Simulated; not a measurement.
# Tl12Se12Si4, r2SCAN: a self-consistent calculation at fixed positions

Program: an electronic-structure code (development build), plane waves with its own PAW datasets. The cell is a crystal's, with a point defect. It was generated, and needn't be a real material.

## Input

Lengths are in Å, energies in eV and positions fractional. Keys for the starting density, mixing and convergence are left out.

```yaml
crystal:
  lattice:
    - [9.305242, 0.468991, 7.147046]
    - [-9.664639, -0.081163, 7.64708]
    - [-0.218715, -5.786093, 2.309913]
  atoms:
    - { symbol: Tl, position: [0.106504, 0.105316, 0.369813] }
    - { symbol: Tl, position: [0.111703, 0.600043, 0.920766] }
    - { symbol: Tl, position: [0.618302, 0.119348, 0.875934] }
    - { symbol: Tl, position: [0.603596, 0.598411, 0.363246] }
    - { symbol: Tl, position: [0.298543, 0.123313, 0.752738] }
    - { symbol: Tl, position: [0.289904, 0.59744, 0.318954] }
    - { symbol: Tl, position: [0.804405, 0.108736, 0.295258] }
    - { symbol: Tl, position: [0.805876, 0.603225, 0.793464] }
    - { symbol: Tl, position: [0.130783, 0.318988, 0.85156] }
    - { symbol: Tl, position: [0.10162, 0.804623, 0.348356] }
    - { symbol: Tl, position: [0.625243, 0.310451, 0.278092] }
    - { symbol: Se, position: [0.589625, 0.807828, 0.830426] }
    - { symbol: Se, position: [0.349876, 0.316721, 0.381382] }
    - { symbol: Se, position: [0.348509, 0.854766, 0.894345] }
    - { symbol: Se, position: [0.796866, 0.343773, 0.892667] }
    - { symbol: Se, position: [0.83148, 0.82069, 0.404823] }
    - { symbol: Se, position: [0.023486, 0.310878, 0.300281] }
    - { symbol: Se, position: [0.03313, 0.841308, 0.809028] }
    - { symbol: Se, position: [0.537747, 0.307767, 0.844593] }
    - { symbol: Tl, position: [0.531099, 0.8319, 0.333058] }
    - { symbol: Se, position: [0.308445, 0.998797, 0.310467] }
    - { symbol: Se, position: [0.29724, 0.516553, 0.823778] }
    - { symbol: Se, position: [0.837812, 0.007269, 0.835177] }
    - { symbol: Se, position: [0.813447, 0.496984, 0.332532] }
    - { symbol: Si, position: [0.394312, 0.377327, 0.996091] }
    - { symbol: Si, position: [0.376775, 0.868423, 0.499151] }
    - { symbol: Si, position: [0.867678, 0.355681, 0.51279] }
    - { symbol: Si, position: [0.854079, 0.862513, 0.026686] }
kpoints:
  mp_grid: { grid: [2, 2, 3], shift: [0.5, 0.0, 0.0] }
magnetization:
  spin_polarized: false
scf:
  occupations: { method: cold, width: 0.0307 }
  lower_state_search: "off"
hamiltonian:
  pseudopotentials: { kind: paw }
  xc: r2scan
basis:
  ecutwfc: 500
```

## Result

- Free energy: -205796.2166 eV per cell, -7349.8649 eV per atom (its zero depends on the PAW datasets)
- Energy extrapolated to zero smearing: -205796.2161 eV per cell
- Valence electrons: 364
- k-points at the start of the run: 6
- Spin: not polarised

Electrons near each atom are the smooth valence density's integral over a sphere (radii in Å: Tl 1.40, Se 1.40, Si 1.40). The spheres may overlap, only waves up to 11 Å⁻¹ are summed, and the values aren't ionic charges.

| Atom | Electrons |
|---|---|
| Tl 1 | 11.19 |
| Tl 2 | 11.21 |
| Tl 3 | 11.24 |
| Tl 4 | 11.17 |
| Tl 5 | 11.19 |
| Tl 6 | 11.17 |
| Tl 7 | 11.17 |
| Tl 8 | 11.18 |
| Tl 9 | 11.28 |
| Tl 10 | 11.20 |
| Tl 11 | 11.27 |
| Se 12 | 14.71 |
| Se 13 | 15.11 |
| Se 14 | 14.91 |
| Se 15 | 15.10 |
| Se 16 | 15.05 |
| Se 17 | 15.07 |
| Se 18 | 14.96 |
| Se 19 | 15.12 |
| Tl 20 | 11.49 |
| Se 21 | 15.21 |
| Se 22 | 15.13 |
| Se 23 | 15.33 |
| Se 24 | 15.23 |
| Si 25 | 3.38 |
| Si 26 | 3.87 |
| Si 27 | 3.55 |
| Si 28 | 3.92 |

Long-wave Fourier components of the smooth valence density, as its integral over the cell times exp(-iG·r), in electrons:

| h k l | d, Å | Re | Im |
|---|---|---|---|
| 0 1 0 | 11.338 | 1.68 | -5.08 |
| 1 0 0 | 11.053 | -1.12 | 3.10 |
| 1 -1 0 | 9.464 | -1.12 | -7.69 |
| 1 1 0 | 6.940 | 3.92 | -0.60 |
| 0 1 1 | 6.022 | -12.6 | -0.33 |
| 0 0 1 | 5.837 | 8.29 | 1.13 |
| 1 -2 0 | 5.803 | 15.0 | -2.03 |
| 1 0 1 | 5.766 | -7.20 | -3.53 |
| 2 -1 0 | 5.687 | 14.8 | -0.35 |
| 0 2 0 | 5.669 | -18.9 | 46.8 |
| 2 0 0 | 5.527 | -35.7 | 16.7 |
| 1 1 1 | 5.496 | -25.7 | 20.8 |
| 1 -1 -1 | 5.103 | -36.7 | 17.4 |
| 0 2 1 | 4.918 | -3.43 | 9.14 |

This state isn't known to be the ground state.
